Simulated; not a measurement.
# Zn2Te2, r2SCAN: a self-consistent calculation at fixed positions

Program: an electronic-structure code (development build), plane waves with its own PAW datasets. The cell is strained, with displaced atoms. It was generated, and needn't be a real material.

## Input

Lengths are in Å, energies in eV and positions fractional. Keys for the starting density, mixing and convergence are left out.

```yaml
crystal:
  lattice:
    - [4.265905, 0.07496, -0.000693]
    - [-2.068035, 3.752093, -0.033668]
    - [-0.001135, -0.064296, 6.958109]
  atoms:
    - { symbol: Zn, position: [0.345622, 0.695536, 0.994231] }
    - { symbol: Zn, position: [0.631789, 0.291035, 0.510203] }
    - { symbol: Te, position: [0.308526, 0.681556, 0.38466] }
    - { symbol: Te, position: [0.661221, 0.339945, 0.885687] }
kpoints:
  mp_grid: { grid: [5, 5, 3], shift: [0.0, 0.0, 0.0] }
magnetization:
  spin_polarized: false
scf:
  occupations: { method: gaussian, width: 0.0111 }
  lower_state_search: "off"
hamiltonian:
  pseudopotentials: { kind: paw }
  xc: r2scan
basis:
  ecutwfc: 500
```

## Result

- Free energy: -20643.0113 eV per cell, -5160.7528 eV per atom (its zero depends on the PAW datasets)
- Energy extrapolated to zero smearing: -20643.0113 eV per cell
- Valence electrons: 56
- k-points at the start of the run: 38
- Spin: not polarised

Electrons near each atom are the smooth valence density's integral over a sphere (radii in Å: Zn 1.40, Te 1.40). The spheres may overlap, only waves up to 11 Å⁻¹ are summed, and the values aren't ionic charges.

| Atom | Electrons |
|---|---|
| Zn 1 | 11.28 |
| Zn 2 | 11.30 |
| Te 3 | 14.24 |
| Te 4 | 14.28 |

Long-wave Fourier components of the smooth valence density, as the integral over the cell of the density times exp(-iG·r), in electrons:

| h k l | d, Å | Re | Im |
|---|---|---|---|
| 0 0 1 | 6.957 | 0.05 | 1.01 |
| 0 1 0 | 3.787 | -16.2 | 0.51 |
| 1 0 0 | 3.772 | -21.6 | -1.78 |
| 1 -1 0 | 3.662 | -22.8 | -2.35 |
| 0 0 2 | 3.479 | 20.7 | 20.5 |
| 0 1 -1 | 3.352 | -13.9 | 4.43 |
| 1 0 -1 | 3.329 | 11.9 | 1.57 |
| 1 0 1 | 3.304 | -12.5 | -1.85 |
| 0 1 1 | 3.301 | 10.4 | 2.39 |
| 1 -1 1 | 3.252 | 12.5 | 3.55 |
| 1 -1 -1 | 3.228 | -9.36 | 0.99 |
| 0 1 -2 | 2.586 | -3.49 | 7.46 |
| 1 0 -2 | 2.569 | -12.3 | 6.07 |
| 1 0 2 | 2.546 | -8.50 | -7.42 |

This state isn't known to be the ground state.
